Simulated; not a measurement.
# Y2Cu2P2O2, a composed functional: a self-consistent calculation at fixed positions

Program: an electronic-structure code (development build), plane waves with its own PAW datasets. The cell is a known structure type with other elements put in, at an estimated volume. It was generated, and needn't be a real material.

## Input

Lengths are in Å, energies in eV and positions fractional. Keys for the starting density, mixing and convergence are left out.

```yaml
crystal:
  lattice:
    - [3.843574, 0.0, 0.0]
    - [0.0, 3.843574, 0.0]
    - [0.0, 0.0, 8.359777]
  atoms:
    - { symbol: "Y", position: [0.25, 0.25, 0.66522] }
    - { symbol: "Y", position: [0.75, 0.75, 0.33478] }
    - { symbol: Cu, position: [0.75, 0.25, 0.0] }
    - { symbol: Cu, position: [0.25, 0.75, 0.0] }
    - { symbol: P, position: [0.25, 0.25, 0.1782] }
    - { symbol: P, position: [0.75, 0.75, 0.8218] }
    - { symbol: O, position: [0.75, 0.25, 0.5] }
    - { symbol: O, position: [0.25, 0.75, 0.5] }
kpoints:
  mp_grid: { grid: [5, 5, 2], shift: [0.0, 0.0, 0.5] }
magnetization:
  spin_polarized: false
scf:
  occupations: { method: fermi_dirac, width: 0.0779 }
  lower_state_search: "off"
hamiltonian:
  pseudopotentials: { kind: paw }
  xc: { exchange: rpbe, correlation: none }
basis:
  ecutwfc: 420
```

## Result

- Free energy: -23404.9018 eV per cell, -2925.6127 eV per atom (its zero depends on the PAW datasets)
- Energy extrapolated to zero smearing: -23404.8544 eV per cell
- Valence electrons: 82
- k-points at the start of the run: 6
- Spin: not polarised

Electrons near each atom are the smooth valence density's integral over a sphere (radii in Å: Y 1.40, Cu 1.40, P 1.39, O 0.95). The spheres may overlap, only waves up to 11 Å⁻¹ are summed, and the values aren't ionic charges.

| Atom | Electrons |
|---|---|
| Y 1 | 8.83 |
| Y 2 | 8.83 |
| Cu 3 | 18.70 |
| Cu 4 | 18.70 |
| P 5 | 4.62 |
| P 6 | 4.62 |
| O 7 | 5.67 |
| O 8 | 5.67 |

Long-wave Fourier components of the smooth valence density, as its integral over the cell times exp(-iG·r), in electrons:

| h k l | d, Å | Re | Im |
|---|---|---|---|
| 0 0 1 | 8.360 | 18.7 | 0.00 |
| 0 0 2 | 4.180 | 32.8 | 0.00 |
| 0 1 1 | 3.492 | 6.20 | 0.00 |
| 0 1 -1 | 3.492 | -6.20 | 0.00 |
| 1 0 1 | 3.492 | 6.20 | 0.00 |
| 1 0 -1 | 3.492 | -6.20 | 0.00 |
| 0 1 2 | 2.829 | -11.0 | 0.00 |
| 0 1 -2 | 2.829 | 11.0 | 0.00 |
| 1 0 2 | 2.829 | -11.0 | 0.00 |
| 1 0 -2 | 2.829 | 11.0 | 0.00 |
| 0 0 3 | 2.787 | 26.0 | 0.00 |
| 1 1 0 | 2.718 | 24.1 | 0.00 |
| 1 -1 0 | 2.718 | -24.1 | 0.00 |
| 1 1 1 | 2.585 | 22.2 | 0.00 |

This state isn't known to be the ground state.
